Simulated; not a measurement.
# Ga4Ti2Er, PBE: a self-consistent calculation at fixed positions

Program: an electronic-structure code (development build), plane waves with its own PAW datasets. The cell is strained, with displaced atoms. It was generated, and needn't be a real material.

## Input

Lengths are in Å, energies in eV and positions fractional. Keys for the starting density, mixing and convergence are left out.

```yaml
crystal:
  lattice:
    - [0.03565, -0.050127, 5.499529]
    - [3.392833, -3.403935, 2.802344]
    - [3.312071, 3.358823, -2.758639]
  atoms:
    - { symbol: Ga, position: [0.289914, 0.032499, 0.566517], spin: 0.0 }
    - { symbol: Ga, position: [0.295281, 0.418576, 0.056908], spin: 0.0 }
    - { symbol: Ga, position: [0.630856, 0.009967, 0.373982], spin: 0.0 }
    - { symbol: Ga, position: [0.65919, 0.624067, 0.956037], spin: 0.0 }
    - { symbol: Ti, position: [0.796291, 0.486764, 0.515775], spin: 1.0 }
    - { symbol: Ti, position: [0.219483, 0.477433, 0.458491], spin: 1.0 }
    - { symbol: Er, position: [0.973415, 0.959157, 0.02327], spin: 3.0 }
kpoints:
  mp_grid: { grid: [4, 4, 4], shift: [0.0, 0.5, 0.0] }
magnetization:
  spin_polarized: true
scf:
  occupations: { method: gaussian, width: 0.0647 }
hamiltonian:
  pseudopotentials: { kind: paw }
  xc: pbe
basis:
  ecutwfc: 420
```

## Result

- Free energy: -32220.0046 eV per cell, -4602.8578 eV per atom (its zero depends on the PAW datasets)
- Energy extrapolated to zero smearing: -32219.9941 eV per cell
- Valence electrons: 98
- k-points at the start of the run: 32
- Spin: collinear
- Total spin moment of the cell: about 3.5 μB

Electrons near each atom are the smooth valence density's integral over a sphere (radii in Å: Ga 1.40, Ti 1.40, Er 1.40). The spheres may overlap, only waves up to 11 Å⁻¹ are summed, and the values aren't ionic charges. The spin moments are the program's own, from other spheres that don't overlap.

| Atom | Electrons | Spin moment, μB |
|---|---|---|
| Ga 1 | 12.40 | 0.00 |
| Ga 2 | 12.42 | 0.00 |
| Ga 3 | 12.34 | 0.00 |
| Ga 4 | 12.16 | 0.00 |
| Ti 5 | 10.99 | 0.32 |
| Ti 6 | 11.15 | 0.27 |
| Er 7 | 20.08 | 2.59 |

Long-wave Fourier components of the smooth valence density, as its integral over the cell times exp(-iG·r), in electrons:

| h k l | d, Å | Re | Im |
|---|---|---|---|
| 0 1 0 | 4.775 | 2.70 | 1.87 |
| 0 0 1 | 4.712 | 2.10 | -8.43 |
| 1 1 -1 | 4.292 | 4.81 | 8.93 |
| 1 1 0 | 4.278 | -5.09 | 5.53 |
| 1 0 -1 | 4.225 | 10.9 | 4.98 |
| 1 0 0 | 4.216 | 2.93 | -1.14 |
| 0 1 -1 | 3.356 | 3.20 | 12.9 |
| 0 1 1 | 3.352 | -2.43 | 7.13 |
| 2 1 -1 | 2.749 | 29.7 | 16.2 |
| 1 2 -1 | 2.670 | 23.6 | 8.14 |
| 1 2 0 | 2.666 | 16.7 | 7.61 |
| 1 1 -2 | 2.635 | 8.12 | 4.82 |
| 1 1 1 | 2.626 | 34.7 | 8.97 |
| 1 -1 -1 | 2.622 | 21.4 | 3.64 |

This state isn't known to be the ground state. An open f shell has many self-consistent states, and a run often ends in a higher one.
